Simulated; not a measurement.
# K2F6Co2, r2SCAN: a self-consistent calculation at fixed positions

Program: an electronic-structure code (development build), plane waves with its own PAW datasets. The cell is a slab in vacuum. It was generated, and needn't be a real material.

## Input

Lengths are in Å, energies in eV and positions fractional. Keys for the starting density, mixing and convergence are left out.

```yaml
crystal:
  lattice:
    - [5.571681, 0.0, 0.0]
    - [0.013329, -4.093895, 0.0]
    - [0.0, 0.0, 20.546355]
  atoms:
    - { symbol: K, position: [0.356462, 0.989068, 0.096942] }
    - { symbol: K, position: [0.844669, 0.994021, 0.23465] }
    - { symbol: F, position: [0.863336, 0.016969, 0.107342] }
    - { symbol: F, position: [0.342522, 0.982844, 0.236382] }
    - { symbol: F, position: [0.106801, 0.476141, 0.03813] }
    - { symbol: F, position: [0.599192, 0.496333, 0.166942] }
    - { symbol: F, position: [0.625038, 0.499287, 0.035536] }
    - { symbol: F, position: [0.091846, 0.499365, 0.170905] }
    - { symbol: Co, position: [0.876052, 0.497416, 0.101904] }
    - { symbol: Co, position: [0.335148, 0.453644, 0.238848] }
kpoints:
  mp_grid: { grid: [3, 5, 1], shift: [0.5, 0.5, 0.0] }
magnetization:
  spin_polarized: false
scf:
  occupations: { method: fermi_dirac }
  lower_state_search: "off"
hamiltonian:
  pseudopotentials: { kind: paw }
  xc: r2scan
basis:
  ecutwfc: 500
```

## Result

- Free energy: -18208.2025 eV per cell, -1820.8203 eV per atom (its zero depends on the PAW datasets)
- Energy extrapolated to zero smearing: -18208.0726 eV per cell
- Valence electrons: 94
- k-points at the start of the run: 8
- Spin: not polarised

Electrons near each atom are the smooth valence density's integral over a sphere (radii in Å: K 1.40, F 0.96, Co 1.39). The spheres may overlap, only waves up to 11 Å⁻¹ are summed, and the values aren't ionic charges.

| Atom | Electrons |
|---|---|
| K 1 | 7.83 |
| K 2 | 7.82 |
| F 3 | 6.72 |
| F 4 | 6.73 |
| F 5 | 6.68 |
| F 6 | 6.73 |
| F 7 | 6.65 |
| F 8 | 6.78 |
| Co 9 | 17.06 |
| Co 10 | 16.43 |

Long-wave Fourier components of the smooth valence density, as its integral over the cell times exp(-iG·r), in electrons:

| h k l | d, Å | Re | Im |
|---|---|---|---|
| 0 0 1 | 20.546 | 49.4 | -67.2 |
| 0 0 2 | 10.273 | -16.8 | -53.3 |
| 0 0 3 | 6.849 | -20.6 | -6.94 |
| 1 0 0 | 5.572 | 3.81 | -1.97 |
| 1 0 1 | 5.377 | 1.96 | 8.22 |
| 1 0 -1 | 5.377 | 14.5 | 7.29 |
| 0 0 4 | 5.137 | 5.50 | -5.19 |
| 1 0 2 | 4.898 | 18.2 | 5.70 |
| 1 0 -2 | 4.898 | 1.28 | 24.7 |
| 1 0 3 | 4.322 | 18.4 | -17.9 |
| 1 0 -3 | 4.322 | -23.9 | 14.8 |
| 0 0 5 | 4.109 | -3.89 | -24.0 |
| 0 1 0 | 4.094 | -27.4 | -4.74 |
| 0 1 1 | 4.015 | -22.9 | 14.0 |

This state isn't known to be the ground state.
